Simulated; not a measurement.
# Si2DyAl2, PBE: a self-consistent calculation at fixed positions

Program: an electronic-structure code (development build), plane waves with its own PAW datasets. The cell is strained, with displaced atoms. It was generated, and needn't be a real material.

## Input

Lengths are in Å, energies in eV and positions fractional. Keys for the starting density, mixing and convergence are left out.

```yaml
crystal:
  lattice:
    - [4.203533, 0.001078, 0.005045]
    - [-2.100833, 3.650208, -0.006216]
    - [0.007919, -0.006694, 6.636894]
  atoms:
    - { symbol: Si, position: [0.343786, 0.643477, 0.251591] }
    - { symbol: Si, position: [0.626552, 0.271648, 0.727251] }
    - { symbol: Dy, position: [0.969331, 0.966063, 0.0119] }
    - { symbol: Al, position: [0.322602, 0.648266, 0.645344] }
    - { symbol: Al, position: [0.695211, 0.359445, 0.339685] }
kpoints:
  mp_grid: { grid: [5, 5, 3], shift: [0.5, 0.5, 0.0] }
magnetization:
  spin_polarized: true
scf:
  occupations: { method: cold, width: 0.0471 }
hamiltonian:
  pseudopotentials: { kind: paw }
  xc: pbe
basis:
  ecutwfc: 420
```

## Result

- Free energy: -12953.4941 eV per cell, -2590.6988 eV per atom (its zero depends on the PAW datasets)
- Energy extrapolated to zero smearing: -12953.4943 eV per cell
- Valence electrons: 34
- k-points at the start of the run: 38
- Spin: collinear
- Total spin moment of the cell: about 4.6 μB

Electrons near each atom are the smooth valence density's integral over a sphere (radii in Å: Si 1.40, Dy 1.40, Al 1.40). The spheres may overlap, only waves up to 11 Å⁻¹ are summed, and the values aren't ionic charges. The spin moments are the program's own, from other spheres that don't overlap.

| Atom | Electrons | Spin moment, μB |
|---|---|---|
| Si 1 | 3.56 | -0.01 |
| Si 2 | 3.49 | -0.01 |
| Dy 3 | 17.86 | 4.58 |
| Al 4 | 2.17 | 0.00 |
| Al 5 | 2.20 | 0.00 |

Long-wave Fourier components of the smooth valence density, as its integral over the cell times exp(-iG·r), in electrons:

| h k l | d, Å | Re | Im |
|---|---|---|---|
| 0 0 1 | 6.637 | 14.8 | -1.48 |
| 0 1 0 | 3.651 | 11.4 | 2.67 |
| 1 0 0 | 3.644 | 11.0 | 2.57 |
| 1 -1 0 | 3.642 | 11.7 | 0.04 |
| 0 0 2 | 3.318 | 9.99 | -2.48 |
| 0 1 -1 | 3.201 | 11.5 | 3.17 |
| 1 -1 1 | 3.197 | 15.0 | -1.54 |
| 0 1 1 | 3.196 | 15.0 | 2.67 |
| 1 0 1 | 3.196 | 12.4 | 1.23 |
| 1 0 -1 | 3.193 | 14.1 | 3.62 |
| 1 -1 -1 | 3.189 | 12.2 | 1.18 |
| 0 1 -2 | 2.458 | 10.5 | 3.90 |
| 1 -1 2 | 2.457 | 11.0 | -1.82 |
| 1 0 2 | 2.455 | 11.3 | 0.65 |

This state isn't known to be the ground state. An open f shell has many self-consistent states, and a run often ends in a higher one.
